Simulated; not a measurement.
# Ba2SmReO6, PBE +U: a self-consistent calculation at fixed positions

Program: an electronic-structure code (development build), plane waves with its own PAW datasets. The cell is a known structure type with other elements put in, then strained and with its atoms displaced. It was generated, and needn't be a real material.

## Input

Lengths are in Å, energies in eV and positions fractional. Keys for the starting density, mixing and convergence are left out.

```yaml
crystal:
  lattice:
    - [6.1e-05, 4.269494, 4.269169]
    - [4.269118, 0.000128, 4.269102]
    - [4.269223, 4.269532, 2.3e-05]
  atoms:
    - { symbol: Ba, position: [0.249092, 0.268228, 0.241945] }
    - { symbol: Ba, position: [0.75271, 0.747613, 0.760026] }
    - { symbol: Sm, position: [0.494952, 0.492611, 0.50247], spin: 5.0 }
    - { symbol: Re, position: [0.996729, 0.995731, 0.017796], spin: -2.0 }
    - { symbol: O, position: [0.763852, 0.242508, 0.245484] }
    - { symbol: O, position: [0.273473, 0.724163, 0.240256] }
    - { symbol: O, position: [0.255025, 0.75748, 0.741625] }
    - { symbol: O, position: [0.755969, 0.254637, 0.723015] }
    - { symbol: O, position: [0.256751, 0.245061, 0.728065] }
    - { symbol: O, position: [0.756154, 0.746404, 0.245601] }
kpoints:
  mp_grid: { grid: [4, 4, 4], shift: [0.0, 0.0, 0.0] }
magnetization:
  spin_polarized: true
scf:
  occupations: { method: fermi_dirac }
hamiltonian:
  pseudopotentials: { kind: paw }
  xc: pbe
  hubbard:
    projectors: all-electron-ortho-atomic
    sites:
      - { species: Re, l: d, u_eff: 1.85 }
      - { species: Sm, l: f, u_eff: 6.9 }
      - { species: O, l: p, u_eff: 0.0 }
    v: [{ species: [Re, O], l: [d, p], v: 1.27, r_cut: 2.432 }]
basis:
  ecutwfc: 420
```

## Result

- Free energy: -34422.6926 eV per cell, -3442.2693 eV per atom (its zero depends on the PAW datasets)
- Energy extrapolated to zero smearing: -34422.6850 eV per cell
- Valence electrons: 87
- k-points at the start of the run: 36
- Spin: collinear
- Total spin moment of the cell: about 3.0 μB

Electrons near each atom are the smooth valence density's integral over a sphere (radii in Å: Ba 1.40, Sm 1.40, Re 1.40, O 0.95). The spheres may overlap, only waves up to 11 Å⁻¹ are summed, and the values aren't ionic charges. The spin moments are the program's own, from other spheres that don't overlap.

| Atom | Electrons | Spin moment, μB |
|---|---|---|
| Ba 1 | 7.35 | 0.00 |
| Ba 2 | 7.34 | 0.00 |
| Sm 3 | 14.39 | 4.72 |
| Re 4 | 13.38 | -0.95 |
| O 5 | 5.68 | -0.06 |
| O 6 | 5.69 | -0.09 |
| O 7 | 5.64 | -0.02 |
| O 8 | 5.66 | -0.05 |
| O 9 | 5.67 | -0.04 |
| O 10 | 5.64 | -0.07 |

Long-wave Fourier components of the smooth valence density, as its integral over the cell times exp(-iG·r), in electrons:

| h k l | d, Å | Re | Im |
|---|---|---|---|
| 1 1 1 | 4.930 | -0.25 | -1.39 |
| 0 0 1 | 4.930 | -1.45 | -1.11 |
| 1 0 0 | 4.930 | -0.95 | -0.17 |
| 0 1 0 | 4.930 | -2.07 | -0.29 |
| 1 0 1 | 4.269 | 21.3 | -0.64 |
| 0 1 1 | 4.269 | 21.3 | 2.75 |
| 1 1 0 | 4.269 | 21.5 | 1.25 |
| 1 1 2 | 3.019 | 14.5 | -2.17 |
| 2 1 1 | 3.019 | 14.5 | -0.93 |
| 0 1 -1 | 3.019 | 14.6 | 1.95 |
| 1 -1 0 | 3.019 | 14.8 | 1.50 |
| 1 0 -1 | 3.019 | 14.5 | 1.66 |
| 1 2 1 | 3.019 | 14.5 | 0.59 |
| 2 1 2 | 2.575 | 1.23 | -1.44 |

This state isn't known to be the ground state. An open f shell has many self-consistent states, and a run often ends in a higher one.
